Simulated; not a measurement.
# Mn2Cu4Ge2S8, r2SCAN: a self-consistent calculation at fixed positions

Program: an electronic-structure code (development build), plane waves with its own PAW datasets. The cell is a known structure type with other elements put in, then strained and with its atoms displaced. It was generated, and needn't be a real material.

## Input

Lengths are in Å, energies in eV and positions fractional. Keys for the starting density, mixing and convergence are left out.

```yaml
crystal:
  lattice:
    - [7.650062, 0.035377, -0.063577]
    - [0.030176, 6.529131, 0.033995]
    - [-0.051815, 0.032481, 6.188706]
  atoms:
    - { symbol: Mn, position: [0.986299, 0.684778, 0.496521] }
    - { symbol: Mn, position: [0.509398, 0.322587, 0.965431] }
    - { symbol: Cu, position: [0.226946, 0.166757, 0.499924] }
    - { symbol: Cu, position: [0.237698, 0.827024, 0.994495] }
    - { symbol: Cu, position: [0.750287, 0.185866, 0.533854] }
    - { symbol: Cu, position: [0.782996, 0.83426, 0.998803] }
    - { symbol: Ge, position: [0.986481, 0.291296, 0.012382] }
    - { symbol: Ge, position: [0.500051, 0.690618, 0.515342] }
    - { symbol: S, position: [0.264539, 0.215948, 0.122631] }
    - { symbol: S, position: [0.264874, 0.847452, 0.615852] }
    - { symbol: S, position: [0.788665, 0.156556, 0.139099] }
    - { symbol: S, position: [0.706589, 0.827439, 0.622773] }
    - { symbol: S, position: [0.992292, 0.313661, 0.632721] }
    - { symbol: S, position: [0.513176, 0.706076, 0.127482] }
    - { symbol: S, position: [0.978715, 0.629454, 0.120212] }
    - { symbol: S, position: [0.518686, 0.353436, 0.614564] }
kpoints:
  mp_grid: { grid: [3, 3, 3], shift: [0.0, 0.0, 0.5] }
magnetization:
  spin_polarized: false
scf:
  occupations: { method: fermi_dirac }
  lower_state_search: "off"
hamiltonian:
  pseudopotentials: { kind: paw }
  xc: r2scan
basis:
  ecutwfc: 500
```

## Result

- Free energy: -50184.3302 eV per cell, -3136.5206 eV per atom (its zero depends on the PAW datasets)
- Energy extrapolated to zero smearing: -50184.1852 eV per cell
- Valence electrons: 182
- k-points at the start of the run: 14
- Spin: not polarised

Electrons near each atom are the smooth valence density's integral over a sphere (radii in Å: Mn 1.40, Cu 1.40, Ge 1.40, S 1.32). The spheres may overlap, only waves up to 11 Å⁻¹ are summed, and the values aren't ionic charges.

| Atom | Electrons |
|---|---|
| Mn 1 | 14.16 |
| Mn 2 | 14.39 |
| Cu 3 | 18.69 |
| Cu 4 | 18.36 |
| Cu 5 | 18.90 |
| Cu 6 | 18.81 |
| Ge 7 | 13.57 |
| Ge 8 | 13.68 |
| S 9 | 5.45 |
| S 10 | 5.55 |
| S 11 | 5.75 |
| S 12 | 5.77 |
| S 13 | 5.55 |
| S 14 | 5.32 |
| S 15 | 5.55 |
| S 16 | 5.61 |

Long-wave Fourier components of the smooth valence density, as its integral over the cell times exp(-iG·r), in electrons:

| h k l | d, Å | Re | Im |
|---|---|---|---|
| 1 0 0 | 7.649 | 6.53 | 4.63 |
| 0 1 0 | 6.529 | 13.0 | -1.48 |
| 0 0 1 | 6.188 | -0.36 | 6.75 |
| 1 1 0 | 4.989 | 5.49 | -2.96 |
| 1 -1 0 | 4.943 | 3.03 | -1.60 |
| 1 0 -1 | 4.851 | 5.31 | 6.54 |
| 1 0 1 | 4.772 | -0.38 | -5.61 |
| 0 1 1 | 4.515 | 4.50 | 15.3 |
| 0 1 -1 | 4.468 | -1.86 | 13.5 |
| 1 -1 -1 | 3.898 | 0.57 | -0.18 |
| 1 1 -1 | 3.889 | 5.55 | 1.62 |
| 1 1 1 | 3.878 | 2.41 | 15.4 |
| 1 -1 1 | 3.827 | 3.88 | -4.04 |
| 2 0 0 | 3.825 | -16.5 | 3.01 |

This state isn't known to be the ground state.
